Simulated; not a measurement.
# AuRb2Te6, r2SCAN: a self-consistent calculation at fixed positions

Program: an electronic-structure code (development build), plane waves with its own PAW datasets. The cell is a known structure type with other elements put in, at an estimated volume. It was generated, and needn't be a real material.

## Input

Lengths are in Å, energies in eV and positions fractional. Keys for the starting density, mixing and convergence are left out.

```yaml
crystal:
  lattice:
    - [0.0, 5.1564, 5.1564]
    - [5.1564, 0.0, 5.1564]
    - [5.1564, 5.1564, 0.0]
  atoms:
    - { symbol: Au, position: [0.0, 0.0, 0.0] }
    - { symbol: Rb, position: [0.25, 0.25, 0.25] }
    - { symbol: Rb, position: [0.75, 0.75, 0.75] }
    - { symbol: Te, position: [0.75, 0.25, 0.25] }
    - { symbol: Te, position: [0.25, 0.75, 0.25] }
    - { symbol: Te, position: [0.25, 0.75, 0.75] }
    - { symbol: Te, position: [0.75, 0.25, 0.75] }
    - { symbol: Te, position: [0.25, 0.25, 0.75] }
    - { symbol: Te, position: [0.75, 0.75, 0.25] }
kpoints:
  mp_grid: { grid: [3, 3, 3], shift: [0.0, 0.0, 0.0] }
magnetization:
  spin_polarized: false
scf:
  occupations: { method: fermi_dirac }
  lower_state_search: "off"
hamiltonian:
  pseudopotentials: { kind: paw }
  xc: r2scan
basis:
  ecutwfc: 500
```

## Result

- Free energy: -61689.2644 eV per cell, -6854.3627 eV per atom (its zero depends on the PAW datasets)
- Energy extrapolated to zero smearing: -61689.1470 eV per cell
- Valence electrons: 133
- k-points at the start of the run: 4
- Spin: not polarised

Electrons near each atom are the smooth valence density's integral over a sphere (radii in Å: Au 1.40, Rb 1.40, Te 1.40). The spheres may overlap, only waves up to 11 Å⁻¹ are summed, and the values aren't ionic charges.

| Atom | Electrons |
|---|---|
| Au 1 | 18.33 |
| Rb 2 | 7.51 |
| Rb 3 | 7.51 |
| Te 4 | 14.08 |
| Te 5 | 14.08 |
| Te 6 | 14.08 |
| Te 7 | 14.08 |
| Te 8 | 14.08 |
| Te 9 | 14.08 |

Long-wave Fourier components of the smooth valence density, as its integral over the cell times exp(-iG·r), in electrons:

| h k l | d, Å | Re | Im |
|---|---|---|---|
| 0 0 1 | 5.954 | 16.5 | 0.00 |
| 0 1 0 | 5.954 | 16.5 | 0.00 |
| 1 0 0 | 5.954 | 16.5 | 0.00 |
| 1 1 1 | 5.954 | 16.5 | 0.00 |
| 0 1 1 | 5.156 | 28.5 | 0.00 |
| 1 0 1 | 5.156 | 28.5 | 0.00 |
| 1 1 0 | 5.156 | 28.5 | 0.00 |
| 0 1 -1 | 3.646 | 1.76 | 0.00 |
| 1 0 -1 | 3.646 | 1.76 | 0.00 |
| 1 1 2 | 3.646 | 1.76 | 0.00 |
| 1 2 1 | 3.646 | 1.76 | 0.00 |
| 1 -1 0 | 3.646 | 1.76 | 0.00 |
| 2 1 1 | 3.646 | 1.76 | 0.00 |
| 0 1 2 | 3.109 | 12.1 | 0.00 |

This state isn't known to be the ground state.
